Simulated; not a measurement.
# LaB6, r2SCAN: a self-consistent calculation at fixed positions

Program: an electronic-structure code (development build), plane waves with its own PAW datasets. The cell is strained, with displaced atoms. It was generated, and needn't be a real material.

## Input

Lengths are in Å, energies in eV and positions fractional. Keys for the starting density, mixing and convergence are left out.

```yaml
crystal:
  lattice:
    - [4.218812, -0.01094, 0.013232]
    - [-0.01094, 4.278814, -0.075433]
    - [0.013232, -0.075433, 4.305184]
  atoms:
    - { symbol: La, position: [0.99795, 0.999557, 0.006225] }
    - { symbol: B, position: [0.20081, 0.483048, 0.517222] }
    - { symbol: B, position: [0.483827, 0.187283, 0.511677] }
    - { symbol: B, position: [0.79812, 0.500156, 0.491667] }
    - { symbol: B, position: [0.502532, 0.800625, 0.515752] }
    - { symbol: B, position: [0.513632, 0.514827, 0.198072] }
    - { symbol: B, position: [0.49607, 0.518549, 0.80069] }
kpoints:
  mp_grid: { grid: [4, 4, 4], shift: [0.0, 0.0, 0.0] }
magnetization:
  spin_polarized: false
scf:
  occupations: { method: fermi_dirac }
  lower_state_search: "off"
hamiltonian:
  pseudopotentials: { kind: paw }
  xc: r2scan
basis:
  ecutwfc: 500
```

## Result

- Free energy: -7207.8188 eV per cell, -1029.6884 eV per atom (its zero depends on the PAW datasets)
- Energy extrapolated to zero smearing: -7207.7977 eV per cell
- Valence electrons: 29
- k-points at the start of the run: 36
- Spin: not polarised

Electrons near each atom are the smooth valence density's integral over a sphere (radii in Å: La 1.40, B 1.15). The spheres may overlap, only waves up to 11 Å⁻¹ are summed, and the values aren't ionic charges.

| Atom | Electrons |
|---|---|
| La 1 | 8.12 |
| B 2 | 3.40 |
| B 3 | 3.32 |
| B 4 | 3.38 |
| B 5 | 3.46 |
| B 6 | 3.28 |
| B 7 | 3.42 |

Long-wave Fourier components of the smooth valence density, as its integral over the cell times exp(-iG·r), in electrons:

| h k l | d, Å | Re | Im |
|---|---|---|---|
| 0 0 1 | 4.303 | -0.66 | 0.24 |
| 0 1 0 | 4.277 | -0.52 | 0.30 |
| 1 0 0 | 4.219 | -0.72 | 0.03 |
| 0 1 -1 | 3.088 | 5.15 | 0.40 |
| 1 0 1 | 3.022 | 5.40 | -0.20 |
| 1 -1 0 | 3.011 | 5.19 | 0.31 |
| 1 0 -1 | 3.003 | 4.58 | 0.61 |
| 1 1 0 | 2.996 | 4.53 | -0.51 |
| 0 1 1 | 2.982 | 4.70 | 0.07 |
| 1 -1 1 | 2.501 | 4.26 | -0.12 |
| 1 1 -1 | 2.482 | 5.18 | 0.26 |
| 1 1 1 | 2.436 | 4.50 | -0.09 |
| 1 -1 -1 | 2.434 | 4.59 | 0.19 |
| 0 0 2 | 2.152 | 3.41 | -0.47 |

This state isn't known to be the ground state.
